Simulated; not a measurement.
# HgSiCu2Cl4, a composed functional: a self-consistent calculation at fixed positions

Program: an electronic-structure code (development build), plane waves with its own PAW datasets. The cell is a known structure type with other elements put in, at an estimated volume. It was generated, and needn't be a real material.

## Input

Lengths are in Å, energies in eV and positions fractional. Keys for the starting density, mixing and convergence are left out.

```yaml
crystal:
  lattice:
    - [0.0, 5.778693, 0.0]
    - [5.778693, 0.0, 0.0]
    - [2.889346, 2.889346, -5.623553]
  atoms:
    - { symbol: Hg, position: [0.0, 0.0, 0.0] }
    - { symbol: Si, position: [0.5, 0.5, 0.0] }
    - { symbol: Cu, position: [0.25, 0.75, 0.5] }
    - { symbol: Cu, position: [0.75, 0.25, 0.5] }
    - { symbol: Cl, position: [0.60342, 0.60342, 0.27356] }
    - { symbol: Cl, position: [0.39658, 0.87698, 0.72644] }
    - { symbol: Cl, position: [0.12302, 0.12302, 0.27356] }
    - { symbol: Cl, position: [0.87698, 0.39658, 0.72644] }
kpoints:
  mp_grid: { grid: [4, 4, 3], shift: [0.5, 0.5, 0.0] }
magnetization:
  spin_polarized: false
scf:
  occupations: { method: fermi_dirac }
  lower_state_search: "off"
hamiltonian:
  pseudopotentials: { kind: paw }
  xc: { exchange: rpbe, correlation: lda }
basis:
  ecutwfc: 420
```

## Result

- Free energy: -32306.3647 eV per cell, -4038.2956 eV per atom (its zero depends on the PAW datasets)
- Energy extrapolated to zero smearing: -32306.3552 eV per cell
- Valence electrons: 90
- k-points at the start of the run: 16
- Spin: not polarised

Electrons near each atom are the smooth valence density's integral over a sphere (radii in Å: Hg 1.40, Si 1.40, Cu 1.40, Cl 1.28). The spheres may overlap, only waves up to 11 Å⁻¹ are summed, and the values aren't ionic charges.

| Atom | Electrons |
|---|---|
| Hg 1 | 18.72 |
| Si 2 | 2.82 |
| Cu 3 | 18.34 |
| Cu 4 | 18.34 |
| Cl 5 | 6.33 |
| Cl 6 | 6.33 |
| Cl 7 | 6.33 |
| Cl 8 | 6.33 |

Long-wave Fourier components of the smooth valence density, as its integral over the cell times exp(-iG·r), in electrons:

| h k l | d, Å | Re | Im |
|---|---|---|---|
| 0 0 1 | 5.624 | -18.3 | 0.00 |
| 0 1 0 | 5.140 | 13.6 | 0.00 |
| 0 1 1 | 5.140 | 13.6 | 0.00 |
| 1 0 0 | 5.140 | 13.6 | 0.00 |
| 1 0 1 | 5.140 | 13.6 | 0.00 |
| 1 1 1 | 4.086 | -15.1 | 0.00 |
| 1 -1 0 | 4.086 | -15.1 | 0.00 |
| 1 1 2 | 3.306 | 45.2 | 15.7 |
| 1 1 0 | 3.306 | 45.2 | -15.7 |
| 1 -1 1 | 3.306 | 45.2 | -15.7 |
| 1 -1 -1 | 3.306 | 45.2 | 15.7 |
| 0 1 2 | 3.145 | 12.8 | 0.00 |
| 1 0 2 | 3.145 | 12.8 | 0.00 |
| 0 1 -1 | 3.145 | 12.8 | 0.00 |

This state isn't known to be the ground state.
